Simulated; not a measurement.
# PtSnHfP2Ag2La2, PBEsol: a self-consistent calculation at fixed positions

Program: an electronic-structure code (development build), plane waves with its own PAW datasets. The cell is a stack of two films. It was generated, and needn't be a real material.

## Input

Lengths are in Å, energies in eV and positions fractional. Keys for the starting density, mixing and convergence are left out.

```yaml
crystal:
  lattice:
    - [4.614088, -0.005067, -0.098644]
    - [2.302656, 3.986986, -0.042319]
    - [-0.269506, 0.022091, 12.582424]
  atoms:
    - { symbol: Pt, position: [0.088605, 0.18015, 0.109553] }
    - { symbol: Sn, position: [0.741956, 0.828491, 0.264664] }
    - { symbol: Hf, position: [0.767186, 0.861509, 0.043968] }
    - { symbol: P, position: [0.338184, 0.476293, 0.533845] }
    - { symbol: P, position: [0.650327, 0.76542, 0.865173] }
    - { symbol: Ag, position: [0.305071, 0.461231, 0.894709] }
    - { symbol: Ag, position: [0.671621, 0.758357, 0.570569] }
    - { symbol: La, position: [0.007463, 0.106159, 0.395986] }
    - { symbol: La, position: [0.005008, 0.144496, 0.735922] }
kpoints:
  mp_grid: { grid: [5, 5, 2], shift: [0.0, 0.5, 0.0] }
magnetization:
  spin_polarized: false
scf:
  occupations: { method: fermi_dirac, width: 0.0255 }
  lower_state_search: "off"
hamiltonian:
  pseudopotentials: { kind: paw }
  xc: pbesol
basis:
  ecutwfc: 420
```

## Result

- Free energy: -62781.5567 eV per cell, -6975.7285 eV per atom (its zero depends on the PAW datasets)
- Energy extrapolated to zero smearing: -62781.5492 eV per cell
- Valence electrons: 128
- k-points at the start of the run: 26
- Spin: not polarised

Electrons near each atom are the smooth valence density's integral over a sphere (radii in Å: Pt 1.40, Sn 1.40, Hf 1.40, P 1.39, Ag 1.40, La 1.40). The spheres may overlap, only waves up to 11 Å⁻¹ are summed, and the values aren't ionic charges.

| Atom | Electrons |
|---|---|
| Pt 1 | 16.84 |
| Sn 2 | 12.41 |
| Hf 3 | 24.03 |
| P 4 | 4.33 |
| P 5 | 4.65 |
| Ag 6 | 18.08 |
| Ag 7 | 18.08 |
| La 8 | 8.27 |
| La 9 | 8.13 |

Long-wave Fourier components of the smooth valence density, as its integral over the cell times exp(-iG·r), in electrons:

| h k l | d, Å | Re | Im |
|---|---|---|---|
| 0 0 1 | 12.574 | 23.9 | -3.65 |
| 0 0 2 | 6.287 | 23.1 | -13.4 |
| 0 0 3 | 4.191 | -0.38 | 2.98 |
| 1 0 0 | 3.996 | 9.55 | 21.6 |
| 0 1 0 | 3.990 | 15.5 | 17.6 |
| 1 1 0 | 3.989 | -30.0 | 6.66 |
| 1 0 -1 | 3.852 | -4.13 | 6.77 |
| 1 1 -1 | 3.841 | -3.15 | 12.5 |
| 0 1 1 | 3.807 | 4.72 | -25.6 |
| 0 1 -1 | 3.799 | 1.84 | 13.6 |
| 1 0 1 | 3.766 | 20.8 | -18.2 |
| 1 1 1 | 3.764 | -10.1 | 27.9 |
| 1 0 -2 | 3.433 | -26.8 | 15.9 |
| 1 1 -2 | 3.423 | 7.26 | -8.27 |

This state isn't known to be the ground state.
